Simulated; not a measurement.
# TiCl2, a composed functional: a self-consistent calculation at fixed positions

Program: an electronic-structure code (development build), plane waves with its own PAW datasets. The cell is a known structure type with other elements put in, then strained and with its atoms displaced. It was generated, and needn't be a real material.

## Input

Lengths are in Å, energies in eV and positions fractional. Keys for the starting density, mixing and convergence are left out.

```yaml
crystal:
  lattice:
    - [3.647155, -0.019643, -0.00173]
    - [-1.840589, 3.200898, 0.023328]
    - [0.008585, -2.08607, 5.885457]
  atoms:
    - { symbol: Ti, position: [0.992087, 0.974217, 0.983822], spin: 1.0 }
    - { symbol: Cl, position: [0.242943, 0.486392, 0.739643] }
    - { symbol: Cl, position: [0.787104, 0.500853, 0.254102] }
kpoints:
  mp_grid: { grid: [6, 6, 3], shift: [0, 0, 0] }
magnetization:
  spin_polarized: true
scf:
  occupations: { method: fermi_dirac }
hamiltonian:
  pseudopotentials: { kind: paw }
  xc:
    exchange: pbe
    correlation: pbe
    exx: { coeff: 0.242, omega: 0.248 }
basis:
  ecutwfc: 420
```

## Result

- Free energy: -4664.3133 eV per cell, -1554.7711 eV per atom (its zero depends on the PAW datasets)
- Energy extrapolated to zero smearing: -4664.3133 eV per cell
- Valence electrons: 26
- k-points at the start of the run: 56
- Spin: collinear
- Total spin moment of the cell: about 2.0 μB

Electrons near each atom are the smooth valence density's integral over a sphere (radii in Å: Ti 1.40, Cl 1.28). The spheres may overlap, only waves up to 11 Å⁻¹ are summed, and the values aren't ionic charges. The spin moments are the program's own, from other spheres that don't overlap.

| Atom | Electrons | Spin moment, μB |
|---|---|---|
| Ti 1 | 10.66 | 1.57 |
| Cl 2 | 6.29 | 0.01 |
| Cl 3 | 6.25 | 0.01 |

Long-wave Fourier components of the smooth valence density, as its integral over the cell times exp(-iG·r), in electrons:

| h k l | d, Å | Re | Im |
|---|---|---|---|
| 0 0 1 | 5.900 | 9.58 | 0.99 |
| 1 -1 0 | 3.135 | 6.74 | -0.74 |
| 0 1 -1 | 3.132 | 7.45 | 0.46 |
| 1 0 0 | 3.106 | 8.44 | 0.28 |
| 0 1 0 | 3.015 | 0.15 | 0.91 |
| 1 -1 1 | 2.986 | 0.39 | 0.73 |
| 1 0 -1 | 2.963 | 0.40 | 0.41 |
| 0 0 2 | 2.950 | 0.32 | 1.23 |
| 1 -1 -1 | 2.592 | 11.8 | -2.23 |
| 1 0 1 | 2.575 | 11.8 | 0.58 |
| 0 1 -2 | 2.571 | 11.9 | -0.27 |
| 0 1 1 | 2.387 | 6.19 | 1.61 |
| 1 -1 2 | 2.357 | 6.72 | 0.48 |
| 1 0 -2 | 2.347 | 5.60 | -0.86 |

This state isn't known to be the ground state.
